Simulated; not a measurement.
# Cu2W2O8, r2SCAN: a self-consistent calculation at fixed positions

Program: an electronic-structure code (development build), plane waves with its own PAW datasets. The cell is strained, with displaced atoms. It was generated, and needn't be a real material.

## Input

Lengths are in Å, energies in eV and positions fractional. Keys for the starting density, mixing and convergence are left out.

```yaml
crystal:
  lattice:
    - [4.715031, -0.015259, -0.002345]
    - [-0.752716, 5.81113, 0.02981]
    - [-0.21682, 0.140148, 4.923558]
  atoms:
    - { symbol: Cu, position: [0.517964, 0.665117, 0.260875] }
    - { symbol: Cu, position: [0.472105, 0.336291, 0.740813] }
    - { symbol: W, position: [0.982618, 0.173014, 0.244688] }
    - { symbol: W, position: [0.022913, 0.848274, 0.74643] }
    - { symbol: O, position: [0.26156, 0.378112, 0.406794] }
    - { symbol: O, position: [0.745028, 0.629826, 0.601124] }
    - { symbol: O, position: [0.216414, 0.905443, 0.43561] }
    - { symbol: O, position: [0.782572, 0.089742, 0.55099] }
    - { symbol: O, position: [0.760349, 0.358528, 0.073002] }
    - { symbol: O, position: [0.258123, 0.636291, 0.921706] }
    - { symbol: O, position: [0.791204, 0.873517, 0.082613] }
    - { symbol: O, position: [0.20665, 0.117535, 0.924017] }
kpoints:
  mp_grid: { grid: [4, 3, 4], shift: [0.5, 0.5, 0.5] }
magnetization:
  spin_polarized: false
scf:
  occupations: { method: fermi_dirac }
  lower_state_search: "off"
hamiltonian:
  pseudopotentials: { kind: paw }
  xc: r2scan
basis:
  ecutwfc: 500
```

## Result

- Free energy: -38605.1731 eV per cell, -3217.0978 eV per atom (its zero depends on the PAW datasets)
- Energy extrapolated to zero smearing: -38605.0877 eV per cell
- Valence electrons: 114
- k-points at the start of the run: 24
- Spin: not polarised

Electrons near each atom are the smooth valence density's integral over a sphere (radii in Å: Cu 1.40, W 1.40, O 0.95). The spheres may overlap, only waves up to 11 Å⁻¹ are summed, and the values aren't ionic charges.

| Atom | Electrons |
|---|---|
| Cu 1 | 18.79 |
| Cu 2 | 18.78 |
| W 3 | 13.61 |
| W 4 | 13.45 |
| O 5 | 5.80 |
| O 6 | 5.77 |
| O 7 | 5.80 |
| O 8 | 5.81 |
| O 9 | 5.77 |
| O 10 | 5.66 |
| O 11 | 5.80 |
| O 12 | 5.87 |

Long-wave Fourier components of the smooth valence density, as its integral over the cell times exp(-iG·r), in electrons:

| h k l | d, Å | Re | Im |
|---|---|---|---|
| 0 1 0 | 5.806 | -3.73 | -0.21 |
| 0 0 1 | 4.923 | -1.86 | -0.21 |
| 1 0 0 | 4.670 | -8.34 | -1.34 |
| 1 -1 0 | 3.895 | 32.0 | 1.56 |
| 0 1 1 | 3.818 | 9.23 | -0.35 |
| 0 1 -1 | 3.694 | -10.2 | -0.94 |
| 1 0 -1 | 3.458 | -3.67 | 0.28 |
| 1 1 0 | 3.428 | 24.7 | -0.55 |
| 1 0 1 | 3.323 | 9.11 | -0.14 |
| 1 -1 -1 | 3.141 | -39.3 | -1.54 |
| 1 -1 1 | 2.975 | 32.1 | 1.86 |
| 0 2 0 | 2.903 | -17.5 | 1.04 |
| 1 1 -1 | 2.825 | 34.2 | -1.19 |
| 1 1 1 | 2.800 | -32.8 | -1.14 |

This state isn't known to be the ground state.
